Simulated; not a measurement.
# O8Zn2Ag4Ge2, PBE: a self-consistent calculation at fixed positions

Program: an electronic-structure code (development build), plane waves with its own PAW datasets. The cell matches entry 1509810 of the Crystallography Open Database, at 1.028 times its volume per atom.

## Input

Lengths are in Å, energies in eV and positions fractional. Keys for the starting density, mixing and convergence are left out.

```yaml
crystal:
  lattice:
    - [7.191886, 0.0, 0.0]
    - [0.0, 5.661336, 0.0]
    - [0.02383, 0.0, 5.550966]
  atoms:
    - { symbol: O, position: [0.265, 0.773, 0.337] }
    - { symbol: O, position: [0.765, 0.227, 0.837] }
    - { symbol: Zn, position: [0.014, 0.189, 0.004] }
    - { symbol: Zn, position: [0.514, 0.811, 0.504] }
    - { symbol: O, position: [0.737, 0.647, 0.427] }
    - { symbol: O, position: [0.237, 0.353, 0.927] }
    - { symbol: O, position: [0.537, 0.109, 0.391] }
    - { symbol: O, position: [0.037, 0.891, 0.891] }
    - { symbol: Ag, position: [0.75, 0.698, 0.0] }
    - { symbol: Ag, position: [0.25, 0.302, 0.5] }
    - { symbol: Ge, position: [0.261, 0.684, 0.001] }
    - { symbol: Ge, position: [0.761, 0.316, 0.501] }
    - { symbol: O, position: [0.927, 0.167, 0.334] }
    - { symbol: O, position: [0.427, 0.833, 0.834] }
    - { symbol: Ag, position: [0.501, 0.199, 0.012] }
    - { symbol: Ag, position: [0.001, 0.801, 0.512] }
kpoints:
  mp_grid: { grid: [3, 3, 3], shift: [0.0, 0.5, 0.5] }
magnetization:
  spin_polarized: false
scf:
  occupations: { method: fermi_dirac }
  lower_state_search: "off"
hamiltonian:
  pseudopotentials: { kind: paw }
  xc: pbe
basis:
  ecutwfc: 420
```

## Result

- Free energy: -50122.0387 eV per cell, -3132.6274 eV per atom (its zero depends on the PAW datasets)
- Energy extrapolated to zero smearing: -50122.0157 eV per cell
- Valence electrons: 176
- k-points at the start of the run: 10
- Spin: not polarised

Electrons near each atom are the smooth valence density's integral over a sphere (radii in Å: O 0.95, Zn 1.40, Ag 1.40, Ge 1.40). The spheres may overlap, only waves up to 11 Å⁻¹ are summed, and the values aren't ionic charges.

| Atom | Electrons |
|---|---|
| O 1 | 5.60 |
| O 2 | 5.60 |
| Zn 3 | 12.17 |
| Zn 4 | 12.17 |
| O 5 | 5.65 |
| O 6 | 5.65 |
| O 7 | 5.64 |
| O 8 | 5.64 |
| Ag 9 | 17.83 |
| Ag 10 | 17.83 |
| Ge 11 | 13.75 |
| Ge 12 | 13.75 |
| O 13 | 5.73 |
| O 14 | 5.73 |
| Ag 15 | 18.16 |
| Ag 16 | 18.16 |

Long-wave Fourier components of the smooth valence density, as its integral over the cell times exp(-iG·r), in electrons:

| h k l | d, Å | Re | Im |
|---|---|---|---|
| 0 1 0 | 5.661 | 7.12 | 0.00 |
| 1 1 0 | 4.448 | -2.56 | 6.48 |
| 1 -1 0 | 4.448 | 2.56 | -6.48 |
| 1 0 1 | 4.403 | -7.27 | 0.25 |
| 1 0 -1 | 4.385 | -9.39 | -2.57 |
| 0 1 1 | 3.964 | -1.99 | -0.89 |
| 0 1 -1 | 3.964 | 1.99 | -0.89 |
| 2 0 0 | 3.596 | -7.08 | 2.96 |
| 1 1 1 | 3.476 | 0.96 | 3.48 |
| 1 -1 1 | 3.476 | 0.96 | 3.48 |
| 1 1 -1 | 3.467 | 2.45 | 0.94 |
| 1 -1 -1 | 3.467 | 2.45 | 0.94 |
| 2 1 0 | 3.035 | 43.1 | -0.67 |
| 2 -1 0 | 3.035 | 43.1 | -0.67 |

This state isn't known to be the ground state.
